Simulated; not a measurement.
# N6FeC6Ag3, PBE: a self-consistent calculation at fixed positions

Program: an electronic-structure code (development build), plane waves with its own PAW datasets. The cell is a slab in vacuum. It was generated, and needn't be a real material.

## Input

Lengths are in Å, energies in eV and positions fractional. Keys for the starting density, mixing and convergence are left out.

```yaml
crystal:
  lattice:
    - [6.707912, 0.0, 0.0]
    - [-3.353856, 5.809639, 0.0]
    - [0.0, 0.0, 18.715066]
  atoms:
    - { symbol: "N", position: [0.340591, 0.99684, 0.193166] }
    - { symbol: "N", position: [0.998021, 0.341325, 0.193703] }
    - { symbol: "N", position: [0.657427, 0.655475, 0.192175] }
    - { symbol: "N", position: [0.000246, 0.656648, 0.378551] }
    - { symbol: "N", position: [0.659528, 0.002004, 0.377971] }
    - { symbol: "N", position: [0.342151, 0.342348, 0.378836] }
    - { symbol: Fe, position: [0.998936, 0.001408, 0.086035] }
    - { symbol: C, position: [0.225901, 0.001821, 0.148587] }
    - { symbol: C, position: [0.995792, 0.223844, 0.148911] }
    - { symbol: C, position: [0.779751, 0.777351, 0.148834] }
    - { symbol: C, position: [0.001163, 0.774066, 0.021813] }
    - { symbol: C, position: [0.774374, 0.997999, 0.021155] }
    - { symbol: C, position: [0.220327, 0.223912, 0.022456] }
    - { symbol: Ag, position: [0.498711, 0.998651, 0.287214] }
    - { symbol: Ag, position: [0.999721, 0.499783, 0.286017] }
    - { symbol: Ag, position: [0.500458, 0.501833, 0.287184] }
kpoints:
  mp_grid: { grid: [3, 3, 1], shift: [0.0, 0.0, 0.0] }
magnetization:
  spin_polarized: false
scf:
  occupations: { method: fermi_dirac }
  lower_state_search: "off"
hamiltonian:
  pseudopotentials: { kind: paw }
  xc: pbe
basis:
  ecutwfc: 420
```

## Result

- Free energy: -31025.0448 eV per cell, -1939.0653 eV per atom (its zero depends on the PAW datasets)
- Energy extrapolated to zero smearing: -31024.6794 eV per cell
- Valence electrons: 127
- k-points at the start of the run: 5
- Spin: not polarised

Electrons near each atom are the smooth valence density's integral over a sphere (radii in Å: N 1.02, Fe 1.40, C 1.06, Ag 1.40). The spheres may overlap, only waves up to 11 Å⁻¹ are summed, and the values aren't ionic charges.

| Atom | Electrons |
|---|---|
| N 1 | 5.41 |
| N 2 | 5.42 |
| N 3 | 5.39 |
| N 4 | 4.22 |
| N 5 | 4.23 |
| N 6 | 4.22 |
| Fe 7 | 17.32 |
| C 8 | 4.68 |
| C 9 | 4.70 |
| C 10 | 4.68 |
| C 11 | 3.07 |
| C 12 | 3.08 |
| C 13 | 3.10 |
| Ag 14 | 18.10 |
| Ag 15 | 18.11 |
| Ag 16 | 18.08 |

Long-wave Fourier components of the smooth valence density, as the integral over the cell of the density times exp(-iG·r), in electrons:

| h k l | d, Å | Re | Im |
|---|---|---|---|
| 0 0 1 | 18.715 | 13.7 | -98.1 |
| 0 0 2 | 9.357 | -43.9 | 1.79 |
| 0 0 3 | 6.238 | 28.1 | 13.4 |
| 0 1 0 | 5.810 | 5.63 | 0.15 |
| 1 0 0 | 5.809 | 5.85 | 0.15 |
| 1 -1 0 | 5.809 | 5.46 | 0.38 |
| 0 1 1 | 5.548 | 23.1 | 5.23 |
| 0 1 -1 | 5.548 | 22.7 | -5.35 |
| 1 0 1 | 5.548 | 23.2 | 5.26 |
| 1 0 -1 | 5.548 | 23.1 | -4.94 |
| 1 -1 1 | 5.548 | 23.1 | 5.59 |
| 1 -1 -1 | 5.548 | 22.6 | -5.27 |
| 0 1 2 | 4.936 | 23.7 | -24.8 |
| 0 1 -2 | 4.936 | 24.0 | 24.3 |

This state isn't known to be the ground state. Spin polarisation was switched off, and a magnetic state may lie much lower.
